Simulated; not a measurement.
# Bi4La2Au, PBEsol: a self-consistent calculation at fixed positions

Program: an electronic-structure code (development build), plane waves with its own PAW datasets. The cell is a crystal's, with a point defect. It was generated, and needn't be a real material.

## Input

Lengths are in Å, energies in eV and positions fractional. Keys for the starting density, mixing and convergence are left out.

```yaml
crystal:
  lattice:
    - [4.724664, 0.013571, -0.011484]
    - [0.013571, 4.706583, 0.004639]
    - [-0.024683, 0.009971, 10.026119]
  atoms:
    - { symbol: Bi, position: [0.278764, 0.311909, 0.81445] }
    - { symbol: Bi, position: [0.67785, 0.705828, 0.181633] }
    - { symbol: La, position: [0.746702, 0.775541, 0.740526] }
    - { symbol: La, position: [0.324919, 0.281394, 0.248421] }
    - { symbol: Bi, position: [0.748342, 0.179999, 0.477563] }
    - { symbol: Bi, position: [0.280911, 0.69799, 0.526407] }
    - { symbol: Au, position: [0.239886, 0.775773, 0.007018] }
kpoints:
  mp_grid: { grid: [4, 4, 2], shift: [0.5, 0.0, 0.0] }
magnetization:
  spin_polarized: false
scf:
  occupations: { method: methfessel_paxton, width: 0.1149 }
  lower_state_search: "off"
hamiltonian:
  pseudopotentials: { kind: paw }
  xc: pbesol
basis:
  ecutwfc: 420
```

## Result

- Free energy: -74300.1637 eV per cell, -10614.3091 eV per atom (its zero depends on the PAW datasets)
- Energy extrapolated to zero smearing: -74300.1638 eV per cell
- Valence electrons: 101
- k-points at the start of the run: 16
- Spin: not polarised

Electrons near each atom are the smooth valence density's integral over a sphere (radii in Å: Bi 1.40, La 1.40, Au 1.40). The spheres may overlap, only waves up to 11 Å⁻¹ are summed, and the values aren't ionic charges.

| Atom | Electrons |
|---|---|
| Bi 1 | 12.88 |
| Bi 2 | 13.04 |
| La 3 | 8.23 |
| La 4 | 8.34 |
| Bi 5 | 12.89 |
| Bi 6 | 12.90 |
| Au 7 | 17.80 |

Long-wave Fourier components of the smooth valence density, as its integral over the cell times exp(-iG·r), in electrons:

| h k l | d, Å | Re | Im |
|---|---|---|---|
| 0 0 1 | 10.026 | 1.32 | -0.34 |
| 0 0 2 | 5.013 | 7.70 | -3.37 |
| 1 0 0 | 4.725 | -11.7 | -15.4 |
| 0 1 0 | 4.707 | -3.96 | 16.1 |
| 1 0 -1 | 4.282 | -8.60 | -20.5 |
| 1 0 1 | 4.266 | 9.37 | -10.6 |
| 0 1 1 | 4.264 | 1.96 | 14.0 |
| 0 1 -1 | 4.257 | -5.19 | 14.2 |
| 1 0 -2 | 3.447 | -1.36 | -14.7 |
| 0 1 2 | 3.435 | 26.6 | 14.2 |
| 1 0 2 | 3.430 | 11.8 | -10.0 |
| 0 1 -2 | 3.428 | -12.1 | 12.1 |
| 1 1 0 | 3.344 | 7.26 | 6.20 |
| 0 0 3 | 3.342 | -19.0 | -1.63 |

This state isn't known to be the ground state.
